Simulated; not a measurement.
# C5ONPH8Cl2, r2SCAN: a self-consistent calculation at fixed positions

Program: an electronic-structure code (development build), plane waves with its own PAW datasets. The system is an isolated atom, molecule or cluster in a periodic box.

## Input

Lengths are in Å, energies in eV and positions fractional. Keys for the starting density, mixing and convergence are left out.

```yaml
crystal:
  lattice:
    - [16.638488, 0.0, 0.0]
    - [0.0, 15.813858, 0.0]
    - [0.0, 0.0, 15.134231]
  atoms:
    - { symbol: C, position: [0.570121361, 0.373266521, 0.590400934] }
    - { symbol: O, position: [0.611473595, 0.339942776, 0.644791555] }
    - { symbol: C, position: [0.52222932, 0.40429025, 0.530172178] }
    - { symbol: "N", position: [0.556357282, 0.449412211, 0.453542559] }
    - { symbol: P, position: [0.533828702, 0.557042366, 0.468557779] }
    - { symbol: C, position: [0.424050572, 0.553555342, 0.488854374] }
    - { symbol: C, position: [0.577312206, 0.574919326, 0.570455222] }
    - { symbol: C, position: [0.385615846, 0.505543998, 0.414579699] }
    - { symbol: H, position: [0.452533679, 0.392825401, 0.535560069] }
    - { symbol: H, position: [0.520115627, 0.429203148, 0.396042308] }
    - { symbol: H, position: [0.425378734, 0.519431916, 0.555801336] }
    - { symbol: Cl, position: [0.38927708, 0.660057224, 0.499184387] }
    - { symbol: Cl, position: [0.676905339, 0.543743368, 0.572843861] }
    - { symbol: H, position: [0.568176114, 0.640359041, 0.594500436] }
    - { symbol: H, position: [0.537558594, 0.536015102, 0.623681025] }
    - { symbol: H, position: [0.394014659, 0.535152007, 0.355208445] }
    - { symbol: H, position: [0.323094661, 0.512089546, 0.428411792] }
    - { symbol: H, position: [0.399920469, 0.443808766, 0.419302268] }
kpoints:
  mp_grid: { grid: [1, 1, 1], shift: [0.0, 0.0, 0.0] }
magnetization:
  spin_polarized: false
scf:
  occupations: { method: fixed }
  lower_state_search: "off"
hamiltonian:
  pseudopotentials: { kind: paw }
  xc: r2scan
basis:
  ecutwfc: 500
```

## Result

- Free energy: -5263.4169 eV per cell, -292.4120 eV per atom (its zero depends on the PAW datasets)
- Valence electrons: 58
- k-points at the start of the run: 1
- Spin: not polarised

Electrons near each atom are the smooth valence density's integral over a sphere (radii in Å: C 1.06, O 0.95, N 1.02, P 1.39, H 0.66, Cl 1.28). The spheres may overlap, only waves up to 11 Å⁻¹ are summed, and the values aren't ionic charges.

| Atom | Electrons |
|---|---|
| C 1 | 5.11 |
| O 2 | 5.93 |
| C 3 | 4.70 |
| N 4 | 5.28 |
| P 5 | 5.73 |
| C 6 | 4.41 |
| C 7 | 4.47 |
| C 8 | 4.88 |
| H 9 | 0.76 |
| H 10 | 0.82 |
| H 11 | 0.82 |
| Cl 12 | 6.34 |
| Cl 13 | 6.40 |
| H 14 | 0.85 |
| H 15 | 0.75 |
| H 16 | 0.96 |
| H 17 | 0.91 |
| H 18 | 0.99 |

Long-wave Fourier components of the smooth valence density, as its integral over the cell times exp(-iG·r), in electrons:

| h k l | d, Å | Re | Im |
|---|---|---|---|
| 1 0 0 | 16.639 | -46.1 | 6.14 |
| 0 1 0 | 15.814 | -46.6 | 1.05 |
| 0 0 1 | 15.134 | -50.4 | 7.05 |
| 1 1 0 | 11.463 | 43.4 | -4.76 |
| 1 -1 0 | 11.463 | 30.6 | -5.45 |
| 1 0 1 | 11.196 | 30.9 | -8.74 |
| 1 0 -1 | 11.196 | 49.5 | 0.85 |
| 0 1 1 | 10.934 | 44.6 | -6.56 |
| 0 1 -1 | 10.934 | 37.1 | 0.94 |
| 1 1 1 | 9.137 | -33.5 | 8.82 |
| 1 1 -1 | 9.137 | -41.7 | 0.92 |
| 1 -1 1 | 9.137 | -17.1 | 3.20 |
| 1 -1 -1 | 9.137 | -37.9 | 2.15 |
| 2 0 0 | 8.319 | 19.8 | -7.32 |

This state isn't known to be the ground state.
